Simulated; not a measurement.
# Rh3P5Sn3Au2Sr2, BLYP: a self-consistent calculation at fixed positions

Program: an electronic-structure code (development build), plane waves with its own PAW datasets. The cell is a stack of two films. It was generated, and needn't be a real material.

## Input

Lengths are in Å, energies in eV and positions fractional. Keys for the starting density, mixing and convergence are left out.

```yaml
crystal:
  lattice:
    - [3.918494, 0.020605, -0.038061]
    - [-0.038984, -6.800554, 0.062918]
    - [-0.09946, -0.0869, 10.862609]
  atoms:
    - { symbol: Rh, position: [0.696945, 0.180015, 0.276608] }
    - { symbol: Rh, position: [0.7021, 0.669507, 0.104363] }
    - { symbol: P, position: [0.188908, 0.372095, 0.140765] }
    - { symbol: P, position: [0.212268, 0.265715, 0.445068] }
    - { symbol: P, position: [0.19749, 0.880656, 0.233576] }
    - { symbol: Sn, position: [0.698527, 0.551628, 0.309838] }
    - { symbol: Sn, position: [0.678517, 0.940726, 0.436162] }
    - { symbol: Sn, position: [0.701121, 0.048709, 0.063107] }
    - { symbol: Rh, position: [0.200952, 0.687074, 0.436937] }
    - { symbol: P, position: [0.722969, 0.290956, 0.6197] }
    - { symbol: P, position: [0.72946, 0.788952, 0.897166] }
    - { symbol: Au, position: [0.73199, 0.788128, 0.62196] }
    - { symbol: Au, position: [0.729323, 0.304456, 0.900793] }
    - { symbol: Sr, position: [0.235041, 0.546629, 0.761212] }
    - { symbol: Sr, position: [0.213711, 0.037522, 0.762532] }
kpoints:
  mp_grid: { grid: [5, 3, 2], shift: [0.0, 0.0, 0.0] }
magnetization:
  spin_polarized: false
scf:
  occupations: { method: fermi_dirac, width: 0.0608 }
  lower_state_search: "off"
hamiltonian:
  pseudopotentials: { kind: paw }
  xc: blyp
basis:
  ecutwfc: 420
```

## Result

- Free energy: -74632.9244 eV per cell, -4975.5283 eV per atom (its zero depends on the PAW datasets)
- Energy extrapolated to zero smearing: -74632.8728 eV per cell
- Valence electrons: 176
- k-points at the start of the run: 16
- Spin: not polarised

Electrons near each atom are the smooth valence density's integral over a sphere (radii in Å: Rh 1.40, P 1.39, Sn 1.40, Au 1.40, Sr 1.40). The spheres may overlap, only waves up to 11 Å⁻¹ are summed, and the values aren't ionic charges.

| Atom | Electrons |
|---|---|
| Rh 1 | 16.56 |
| Rh 2 | 16.41 |
| P 3 | 4.22 |
| P 4 | 4.24 |
| P 5 | 4.37 |
| Sn 6 | 12.66 |
| Sn 7 | 12.88 |
| Sn 8 | 12.55 |
| Rh 9 | 16.51 |
| P 10 | 4.35 |
| P 11 | 4.66 |
| Au 12 | 18.19 |
| Au 13 | 18.00 |
| Sr 14 | 8.25 |
| Sr 15 | 8.23 |

Long-wave Fourier components of the smooth valence density, as its integral over the cell times exp(-iG·r), in electrons:

| h k l | d, Å | Re | Im |
|---|---|---|---|
| 0 0 1 | 10.860 | -7.27 | -17.1 |
| 0 1 0 | 6.800 | 2.78 | 15.3 |
| 0 1 1 | 5.808 | -3.20 | -24.0 |
| 0 1 -1 | 5.719 | -4.73 | -26.0 |
| 0 0 2 | 5.430 | -1.48 | 8.33 |
| 0 1 2 | 4.279 | 27.9 | 6.23 |
| 0 1 -2 | 4.208 | -14.4 | 21.1 |
| 1 0 0 | 3.918 | -14.3 | 53.8 |
| 1 0 -1 | 3.708 | -18.6 | 8.94 |
| 1 0 1 | 3.663 | 11.6 | 24.4 |
| 0 0 3 | 3.620 | 4.21 | -9.99 |
| 1 -1 0 | 3.410 | -9.36 | 8.44 |
| 0 2 0 | 3.400 | -19.6 | -16.1 |
| 1 1 0 | 3.379 | 1.32 | 11.9 |

This state isn't known to be the ground state.
